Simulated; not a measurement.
# ZnBr2, r2SCAN: a self-consistent calculation at fixed positions

Program: an electronic-structure code (development build), plane waves with its own PAW datasets. The cell is a known structure type with other elements put in, at an estimated volume. It was generated, and needn't be a real material.

## Input

Lengths are in Å, energies in eV and positions fractional. Keys for the starting density, mixing and convergence are left out.

```yaml
crystal:
  lattice:
    - [3.94313, 0.0, 0.0]
    - [-1.971565, 3.414851, 0.0]
    - [-1.971565, 1.138284, 6.187047]
  atoms:
    - { symbol: Zn, position: [0.0, 0.0, 0.0] }
    - { symbol: Br, position: [0.25, 0.75, 0.75] }
    - { symbol: Br, position: [0.75, 0.25, 0.25] }
kpoints:
  mp_grid: { grid: [5, 5, 3], shift: [0.5, 0.5, 0.0] }
magnetization:
  spin_polarized: false
scf:
  occupations: { method: fermi_dirac }
  lower_state_search: "off"
hamiltonian:
  pseudopotentials: { kind: paw }
  xc: r2scan
basis:
  ecutwfc: 500
```

## Result

- Free energy: -8914.0884 eV per cell, -2971.3628 eV per atom (its zero depends on the PAW datasets)
- Energy extrapolated to zero smearing: -8914.0884 eV per cell
- Valence electrons: 26
- k-points at the start of the run: 24
- Spin: not polarised

Electrons near each atom are the smooth valence density's integral over a sphere (radii in Å: Zn 1.40, Br 1.40). The spheres may overlap, only waves up to 11 Å⁻¹ are summed, and the values aren't ionic charges.

| Atom | Electrons |
|---|---|
| Zn 1 | 10.76 |
| Br 2 | 6.05 |
| Br 3 | 6.05 |

Long-wave Fourier components of the smooth valence density, as its integral over the cell times exp(-iG·r), in electrons:

| h k l | d, Å | Re | Im |
|---|---|---|---|
| 0 0 1 | 6.187 | 10.7 | 0.00 |
| 0 1 0 | 3.358 | 8.79 | 0.00 |
| 1 -1 -1 | 3.358 | 8.79 | 0.00 |
| 1 0 0 | 3.358 | 8.79 | 0.00 |
| 0 1 1 | 3.205 | 2.21 | 0.00 |
| 1 -1 0 | 3.205 | 2.21 | 0.00 |
| 1 0 -1 | 3.205 | 2.21 | 0.00 |
| 0 0 2 | 3.094 | 2.49 | 0.00 |
| 0 1 -1 | 2.750 | 12.7 | 0.00 |
| 1 0 1 | 2.750 | 12.7 | 0.00 |
| 1 -1 -2 | 2.750 | 12.7 | 0.00 |
| 0 1 2 | 2.513 | 7.48 | 0.00 |
| 1 -1 1 | 2.513 | 7.48 | 0.00 |
| 1 0 -2 | 2.513 | 7.48 | 0.00 |

This state isn't known to be the ground state.
